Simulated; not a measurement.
# H2O4In2, PBE: a self-consistent calculation at fixed positions

Program: an electronic-structure code (development build), plane waves with its own PAW datasets. The cell is strained, with displaced atoms. It was generated, and needn't be a real material.

## Input

Lengths are in Å, energies in eV and positions fractional. Keys for the starting density, mixing and convergence are left out.

```yaml
crystal:
  lattice:
    - [5.345424, 0.022275, 0.027012]
    - [0.019311, 4.656732, 0.003401]
    - [0.016793, 0.002439, 3.314594]
  atoms:
    - { symbol: H, position: [0.527474, 0.196624, 0.98978] }
    - { symbol: H, position: [0.019938, 0.794358, 0.487203] }
    - { symbol: O, position: [0.626478, 0.044164, 0.992919] }
    - { symbol: O, position: [0.136501, 0.975057, 0.487197] }
    - { symbol: O, position: [0.359524, 0.499822, 0.006056] }
    - { symbol: O, position: [0.870433, 0.52823, 0.475154] }
    - { symbol: In, position: [0.999739, 0.253663, 0.981657] }
    - { symbol: In, position: [0.507964, 0.731697, 0.510763] }
kpoints:
  mp_grid: { grid: [4, 4, 5], shift: [0.5, 0.5, 0.5] }
magnetization:
  spin_polarized: false
scf:
  occupations: { method: methfessel_paxton, width: 0.0138 }
  lower_state_search: "off"
hamiltonian:
  pseudopotentials: { kind: paw }
  xc: pbe
basis:
  ecutwfc: 420
```

## Result

- Free energy: -13497.6722 eV per cell, -1687.2090 eV per atom (its zero depends on the PAW datasets)
- Energy extrapolated to zero smearing: -13497.6722 eV per cell
- Valence electrons: 52
- k-points at the start of the run: 40
- Spin: not polarised

Electrons near each atom are the smooth valence density's integral over a sphere (radii in Å: H 0.66, O 0.95, In 1.40). The spheres may overlap, only waves up to 11 Å⁻¹ are summed, and the values aren't ionic charges.

| Atom | Electrons |
|---|---|
| H 1 | 1.33 |
| H 2 | 0.92 |
| O 3 | 5.94 |
| O 4 | 5.81 |
| O 5 | 5.68 |
| O 6 | 5.68 |
| In 7 | 11.49 |
| In 8 | 11.55 |

Long-wave Fourier components of the smooth valence density, as the integral over the cell of the density times exp(-iG·r), in electrons:

| h k l | d, Å | Re | Im |
|---|---|---|---|
| 1 0 0 | 5.345 | 0.03 | 0.06 |
| 0 1 0 | 4.657 | -1.24 | 0.27 |
| 1 1 0 | 3.526 | 1.13 | -13.7 |
| 1 -1 0 | 3.497 | -0.32 | 13.6 |
| 0 0 1 | 3.314 | 0.07 | 0.36 |
| 1 0 1 | 2.830 | 1.58 | -0.79 |
| 1 0 -1 | 2.804 | 1.71 | 0.11 |
| 0 1 1 | 2.702 | 1.06 | -16.4 |
| 0 1 -1 | 2.699 | -0.16 | -17.6 |
| 2 0 0 | 2.672 | 12.7 | -1.00 |
| 1 1 1 | 2.424 | 0.50 | 11.1 |
| 1 -1 1 | 2.412 | -4.15 | 11.2 |
| 1 1 -1 | 2.406 | -0.58 | 10.9 |
| 1 -1 -1 | 2.399 | -0.44 | 11.2 |

This state isn't known to be the ground state.
